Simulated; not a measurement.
# Cu2S2Br2, a composed functional: a self-consistent calculation at fixed positions

Program: an electronic-structure code (development build), plane waves with its own PAW datasets. The cell is a known structure type with other elements put in, at an estimated volume. It was generated, and needn't be a real material.

## Input

Lengths are in Å, energies in eV and positions fractional. Keys for the starting density, mixing and convergence are left out.

```yaml
crystal:
  lattice:
    - [4.11821297, 0.0, 0.0]
    - [0.0, 3.51206918, 0.0]
    - [0.0, 0.0, 8.73770005]
  atoms:
    - { symbol: Cu, position: [0.0, 0.5, 0.08], spin: 1.0 }
    - { symbol: Cu, position: [0.5, 0.0, 0.92], spin: -1.0 }
    - { symbol: S, position: [0.0, 0.0, 0.95], spin: 0.0 }
    - { symbol: S, position: [0.5, 0.5, 0.05], spin: 0.0 }
    - { symbol: Br, position: [0.0, 0.0, 0.33], spin: 0.0 }
    - { symbol: Br, position: [0.5, 0.5, 0.67], spin: 0.0 }
kpoints:
  mp_grid: { grid: [3, 3, 1], shift: [0, 0, 0] }
magnetization:
  spin_polarized: true
scf:
  occupations: { method: fermi_dirac }
hamiltonian:
  pseudopotentials: { kind: paw }
  xc:
    exchange: pbe
    correlation: pbe
    exx: { coeff: 0.137, omega: 0.301 }
basis:
  ecutwfc: 420
```

## Result

The hybrid ran on the mesh above. Its free energy and density were then corrected to a 5×5×2 mesh, by adding the change that a PBE run showed between the two meshes.

- Free energy: -20619.2040 eV per cell, -3436.5340 eV per atom (its zero depends on the PAW datasets)
- Valence electrons: 64
- k-points at the start of the run: 4
- Spin: collinear
- Total spin moment of the cell: about 0.0 μB

Electrons near each atom are the smooth valence density's integral over a sphere (radii in Å: Cu 1.40, S 1.32, Br 1.40). The spheres may overlap, only waves up to 11 Å⁻¹ are summed, and the values aren't ionic charges. The spin moments are the program's own, from other spheres that don't overlap.

| Atom | Electrons | Spin moment, μB |
|---|---|---|
| Cu 1 | 19.66 | 0.01 |
| Cu 2 | 19.66 | -0.01 |
| S 3 | 5.95 | 0.02 |
| S 4 | 5.95 | -0.02 |
| Br 5 | 5.92 | -0.15 |
| Br 6 | 5.92 | 0.15 |

Long-wave Fourier components of the smooth valence density, as its integral over the cell times exp(-iG·r), in electrons:

| h k l | d, Å | Re | Im |
|---|---|---|---|
| 0 0 1 | 8.738 | 36.1 | 0.00 |
| 0 0 2 | 4.369 | 19.2 | 0.00 |
| 1 0 1 | 3.725 | 0.00 | -19.8 |
| 1 0 -1 | 3.725 | 0.00 | 19.8 |
| 0 1 1 | 3.259 | 0.00 | 10.4 |
| 0 1 -1 | 3.259 | 0.00 | -10.4 |
| 1 0 2 | 2.997 | 0.00 | -16.9 |
| 1 0 -2 | 2.997 | 0.00 | 16.9 |
| 0 0 3 | 2.913 | 10.2 | 0.00 |
| 0 1 2 | 2.737 | 0.00 | 29.9 |
| 0 1 -2 | 2.737 | 0.00 | -29.9 |
| 1 1 0 | 2.672 | -18.7 | 0.00 |
| 1 -1 0 | 2.672 | -18.7 | 0.00 |
| 1 1 1 | 2.555 | -21.7 | 0.00 |

This state isn't known to be the ground state.
